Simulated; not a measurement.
# H2Cl4O8, a composed functional: a self-consistent calculation at fixed positions

Program: an electronic-structure code (development build), plane waves with its own PAW datasets. The cell is a known structure type with other elements put in, at an estimated volume, with no exact symmetry. It was generated, and needn't be a real material.

## Input

Lengths are in Å, energies in eV and positions fractional. Keys for the starting density, mixing and convergence are left out.

```yaml
crystal:
  lattice:
    - [5.53409817, -0.00326156, 0.02203155]
    - [2.77052625, -5.88107639, -0.01510023]
    - [-0.02202755, -0.02448973, -5.48724572]
  atoms:
    - { symbol: H, position: [0.242673, 0.492286, 0.742408] }
    - { symbol: H, position: [0.763532, 0.482426, 0.256026] }
    - { symbol: Cl, position: [0.587491, 0.850699, 0.732022] }
    - { symbol: Cl, position: [0.90711, 0.153913, 0.745422] }
    - { symbol: Cl, position: [0.437173, 0.142666, 0.257884] }
    - { symbol: Cl, position: [0.079519, 0.836661, 0.242352] }
    - { symbol: O, position: [0.469893, 0.702664, 0.882158] }
    - { symbol: O, position: [0.008551, 0.303317, 0.882721] }
    - { symbol: O, position: [0.712775, 0.281973, 0.592845] }
    - { symbol: O, position: [0.785861, 0.702494, 0.600809] }
    - { symbol: O, position: [0.512499, 0.290226, 0.087737] }
    - { symbol: O, position: [0.976578, 0.697132, 0.092514] }
    - { symbol: O, position: [0.311342, 0.710188, 0.405994] }
    - { symbol: O, position: [0.192983, 0.282056, 0.391893] }
kpoints:
  mp_grid: { grid: [4, 3, 4], shift: [0.5, 0.0, 0.0] }
magnetization:
  spin_polarized: false
scf:
  occupations: { method: methfessel_paxton, width: 0.0255 }
  lower_state_search: "off"
hamiltonian:
  pseudopotentials: { kind: paw }
  xc: { exchange: pbe, correlation: lyp }
basis:
  ecutwfc: 420
```

## Result

- Free energy: -8868.3100 eV per cell, -633.4507 eV per atom (its zero depends on the PAW datasets)
- Energy extrapolated to zero smearing: -8868.3101 eV per cell
- Valence electrons: 78
- k-points at the start of the run: 24
- Spin: not polarised

Electrons near each atom are the smooth valence density's integral over a sphere (radii in Å: H 0.66, Cl 1.28, O 0.95). The spheres may overlap, only waves up to 11 Å⁻¹ are summed, and the values aren't ionic charges.

| Atom | Electrons |
|---|---|
| H 1 | 0.37 |
| H 2 | 0.37 |
| Cl 3 | 8.33 |
| Cl 4 | 8.63 |
| Cl 5 | 7.89 |
| Cl 6 | 7.89 |
| O 7 | 5.63 |
| O 8 | 5.75 |
| O 9 | 6.12 |
| O 10 | 6.12 |
| O 11 | 5.75 |
| O 12 | 5.76 |
| O 13 | 5.80 |
| O 14 | 5.83 |

Long-wave Fourier components of the smooth valence density, as its integral over the cell times exp(-iG·r), in electrons:

| h k l | d, Å | Re | Im |
|---|---|---|---|
| 0 1 0 | 5.879 | -0.80 | -0.05 |
| 0 0 1 | 5.487 | -1.20 | 1.19 |
| 1 1 0 | 5.010 | -0.34 | -0.50 |
| 1 0 0 | 5.005 | -0.40 | 1.36 |
| 0 1 1 | 4.029 | -1.39 | -0.66 |
| 0 1 -1 | 3.994 | -1.07 | 0.56 |
| 1 0 -1 | 3.718 | 16.8 | -0.73 |
| 1 1 -1 | 3.706 | -15.7 | 1.63 |
| 1 1 1 | 3.693 | 15.8 | 3.32 |
| 1 0 1 | 3.678 | -15.0 | -0.70 |
| 1 2 0 | 3.200 | 0.48 | 0.92 |
| 1 -1 0 | 3.197 | -1.94 | 0.97 |
| 0 2 0 | 2.940 | -32.3 | -1.45 |
| 1 -1 -1 | 2.776 | 16.8 | -1.71 |

This state isn't known to be the ground state.
